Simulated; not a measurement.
# Lu2Na2S4, PBEsol: a self-consistent calculation at fixed positions

Program: an electronic-structure code (development build), plane waves with its own PAW datasets. The cell is strained, with displaced atoms. It was generated, and needn't be a real material.

## Input

Lengths are in Å, energies in eV and positions fractional. Keys for the starting density, mixing and convergence are left out.

```yaml
crystal:
  lattice:
    - [5.79074, 3.37684, 0.182607]
    - [-1.940864, 3.39523, -0.049737]
    - [0.202864, -2.244024, 6.659891]
  atoms:
    - { symbol: Lu, position: [0.263987, 0.763368, 0.500105] }
    - { symbol: Lu, position: [0.755647, 0.269123, 0.488811] }
    - { symbol: Na, position: [0.007416, 0.980016, 0.000837] }
    - { symbol: Na, position: [0.488415, 0.515322, 0.017165] }
    - { symbol: S, position: [0.119339, 0.374919, 0.727316] }
    - { symbol: S, position: [0.637534, 0.862571, 0.746169] }
    - { symbol: S, position: [0.393179, 0.110781, 0.269118] }
    - { symbol: S, position: [0.889197, 0.634879, 0.286683] }
kpoints:
  mp_grid: { grid: [3, 5, 3], shift: [0.0, 0.5, 0.5] }
magnetization:
  spin_polarized: false
scf:
  occupations: { method: fermi_dirac }
  lower_state_search: "off"
hamiltonian:
  pseudopotentials: { kind: paw }
  xc: pbesol
basis:
  ecutwfc: 420
```

## Result

- Free energy: -35728.6615 eV per cell, -4466.0827 eV per atom (its zero depends on the PAW datasets)
- Energy extrapolated to zero smearing: -35728.6615 eV per cell
- Valence electrons: 92
- k-points at the start of the run: 23
- Spin: not polarised

Electrons near each atom are the smooth valence density's integral over a sphere (radii in Å: Lu 1.40, Na 1.40, S 1.32). The spheres may overlap, only waves up to 11 Å⁻¹ are summed, and the values aren't ionic charges.

| Atom | Electrons |
|---|---|
| Lu 1 | 22.82 |
| Lu 2 | 22.90 |
| Na 3 | 8.28 |
| Na 4 | 8.31 |
| S 5 | 5.38 |
| S 6 | 5.33 |
| S 7 | 5.42 |
| S 8 | 5.44 |

Long-wave Fourier components of the smooth valence density, as its integral over the cell times exp(-iG·r), in electrons:

| h k l | d, Å | Re | Im |
|---|---|---|---|
| 1 0 0 | 6.663 | -0.83 | -0.36 |
| 0 0 1 | 6.656 | -31.5 | -2.30 |
| 1 0 -1 | 5.000 | -0.70 | -2.14 |
| 1 0 1 | 4.464 | 1.43 | 0.26 |
| 0 1 -1 | 3.778 | 2.40 | 1.18 |
| 0 1 0 | 3.725 | -0.55 | 2.25 |
| 1 1 -1 | 3.340 | -20.8 | 8.33 |
| 2 0 0 | 3.331 | -21.2 | 4.76 |
| 0 0 2 | 3.328 | 37.8 | 2.10 |
| 1 -1 0 | 3.289 | -22.7 | -1.48 |
| 1 -1 1 | 3.235 | 37.3 | 3.54 |
| 1 1 0 | 3.216 | 36.8 | -5.04 |
| 2 0 -1 | 3.123 | 36.6 | -3.55 |
| 1 0 -2 | 3.122 | 2.75 | -2.52 |

This state isn't known to be the ground state.
